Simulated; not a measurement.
# Ni2Y2In4, PBE: a self-consistent calculation at fixed positions

Program: an electronic-structure code (development build), plane waves with its own PAW datasets. The cell is strained, with displaced atoms. It was generated, and needn't be a real material.

## Input

Lengths are in Å, energies in eV and positions fractional. Keys for the starting density, mixing and convergence are left out.

```yaml
crystal:
  lattice:
    - [4.209194, -6.0e-06, 0.029787]
    - [2.104604, -5.080377, 0.008014]
    - [-0.05039, -0.009639, -7.077597]
  atoms:
    - { symbol: Ni, position: [0.831085, 0.3929, 0.768984] }
    - { symbol: Ni, position: [0.253238, 0.528587, 0.252354] }
    - { symbol: "Y", position: [0.056368, 0.875097, 0.749668] }
    - { symbol: "Y", position: [0.91921, 0.115653, 0.274698] }
    - { symbol: In, position: [0.349383, 0.253775, 0.940427] }
    - { symbol: In, position: [0.649083, 0.678511, 0.438735] }
    - { symbol: In, position: [0.676265, 0.703604, 0.0637] }
    - { symbol: In, position: [0.313999, 0.295843, 0.538151] }
kpoints:
  mp_grid: { grid: [5, 4, 3], shift: [0.5, 0.5, 0.0] }
magnetization:
  spin_polarized: false
scf:
  occupations: { method: gaussian, width: 0.0384 }
  lower_state_search: "off"
hamiltonian:
  pseudopotentials: { kind: paw }
  xc: pbe
basis:
  ecutwfc: 420
```

## Result

- Free energy: -41770.0779 eV per cell, -5221.2597 eV per atom (its zero depends on the PAW datasets)
- Energy extrapolated to zero smearing: -41770.0761 eV per cell
- Valence electrons: 110
- k-points at the start of the run: 30
- Spin: not polarised

Electrons near each atom are the smooth valence density's integral over a sphere (radii in Å: Ni 1.38, Y 1.40, In 1.40). The spheres may overlap, only waves up to 11 Å⁻¹ are summed, and the values aren't ionic charges.

| Atom | Electrons |
|---|---|
| Ni 1 | 17.90 |
| Ni 2 | 17.98 |
| Y 3 | 8.95 |
| Y 4 | 8.98 |
| In 5 | 11.79 |
| In 6 | 11.79 |
| In 7 | 11.76 |
| In 8 | 11.86 |

Long-wave Fourier components of the smooth valence density, as its integral over the cell times exp(-iG·r), in electrons:

| h k l | d, Å | Re | Im |
|---|---|---|---|
| 0 0 1 | 7.077 | -0.21 | -1.90 |
| 0 1 0 | 5.080 | -27.6 | -7.96 |
| 0 1 1 | 4.132 | 16.7 | 4.89 |
| 0 1 -1 | 4.122 | -13.3 | -4.89 |
| 1 1 0 | 3.889 | -7.18 | -1.76 |
| 1 0 0 | 3.888 | 0.84 | -1.25 |
| 0 0 2 | 3.538 | -14.9 | 7.54 |
| 1 0 -1 | 3.428 | 12.1 | -5.47 |
| 1 1 -1 | 3.425 | -19.1 | 0.42 |
| 1 1 1 | 3.391 | 13.9 | -1.62 |
| 1 0 1 | 3.388 | -12.5 | 11.6 |
| 0 1 2 | 2.907 | 15.7 | 1.81 |
| 0 1 -2 | 2.900 | 5.39 | 5.05 |
| 1 2 0 | 2.639 | 12.1 | 2.60 |

This state isn't known to be the ground state.
